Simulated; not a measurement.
# BiTlCs2Cl6, PBE: a self-consistent calculation at fixed positions

Program: an electronic-structure code (development build), plane waves with its own PAW datasets. The cell is a known structure type with other elements put in, then strained and with its atoms displaced. It was generated, and needn't be a real material.

## Input

Lengths are in Å, energies in eV and positions fractional. Keys for the starting density, mixing and convergence are left out.

```yaml
crystal:
  lattice:
    - [0.014832, 5.506512, 5.786224]
    - [5.442595, 0.11877, 5.682287]
    - [5.291427, 5.251407, 0.269937]
  atoms:
    - { symbol: Bi, position: [0.005532, 0.017641, 0.960198], spin: 0.1 }
    - { symbol: Tl, position: [0.501592, 0.46263, 0.573738], spin: 0.1 }
    - { symbol: Cs, position: [0.723995, 0.743027, 0.759192], spin: 0.1 }
    - { symbol: Cs, position: [0.215175, 0.262011, 0.302967], spin: 0.1 }
    - { symbol: Cl, position: [0.764321, 0.746778, 0.244736], spin: 0.1 }
    - { symbol: Cl, position: [0.214452, 0.258198, 0.765579], spin: 0.1 }
    - { symbol: Cl, position: [0.287047, 0.733678, 0.690231], spin: 0.1 }
    - { symbol: Cl, position: [0.783788, 0.238605, 0.231277], spin: 0.1 }
    - { symbol: Cl, position: [0.7596, 0.233512, 0.761011], spin: 0.1 }
    - { symbol: Cl, position: [0.268033, 0.738561, 0.194024], spin: 0.1 }
kpoints:
  mp_grid: { grid: [3, 3, 3], shift: [0.5, 0.5, 0.0] }
magnetization:
  spin_polarized: true
scf:
  occupations: { method: fermi_dirac, width: 0.0443 }
hamiltonian:
  pseudopotentials: { kind: paw }
  xc: pbe
basis:
  ecutwfc: 420
total_charge: 1.0
```

## Result

- Free energy: -41675.0440 eV per cell, -4167.5044 eV per atom (its zero depends on the PAW datasets)
- Energy extrapolated to zero smearing: -41675.0312 eV per cell
- Valence electrons: 87
- k-points at the start of the run: 14
- Spin: collinear, with every site's spin moment under 0.01 μB

Electrons near each atom are the smooth valence density's integral over a sphere (radii in Å: Bi 1.40, Tl 1.40, Cs 1.40, Cl 1.28). The spheres may overlap, only waves up to 11 Å⁻¹ are summed, and the values aren't ionic charges.

| Atom | Electrons |
|---|---|
| Bi 1 | 12.68 |
| Tl 2 | 11.41 |
| Cs 3 | 6.66 |
| Cs 4 | 6.67 |
| Cl 5 | 6.15 |
| Cl 6 | 6.21 |
| Cl 7 | 6.36 |
| Cl 8 | 6.15 |
| Cl 9 | 6.36 |
| Cl 10 | 6.17 |

Long-wave Fourier components of the smooth valence density, as its integral over the cell times exp(-iG·r), in electrons:

| h k l | d, Å | Re | Im |
|---|---|---|---|
| 1 1 1 | 6.405 | 5.18 | 3.79 |
| 1 0 0 | 6.391 | 3.38 | -0.05 |
| 0 1 0 | 6.232 | 0.53 | -3.68 |
| 0 0 1 | 6.002 | 2.28 | 7.76 |
| 1 1 0 | 5.587 | 21.0 | -3.74 |
| 0 1 1 | 5.356 | 21.4 | 0.17 |
| 1 0 1 | 5.309 | 19.8 | -2.09 |
| 2 1 1 | 3.989 | 17.9 | -2.26 |
| 1 2 1 | 3.929 | 17.7 | -0.13 |
| 1 -1 0 | 3.823 | 17.5 | 5.65 |
| 1 0 -1 | 3.807 | 16.5 | 5.47 |
| 0 1 -1 | 3.722 | 14.6 | 2.51 |
| 1 1 2 | 3.721 | 16.0 | -9.35 |
| 2 2 1 | 3.429 | -2.04 | -0.45 |

This state isn't known to be the ground state.
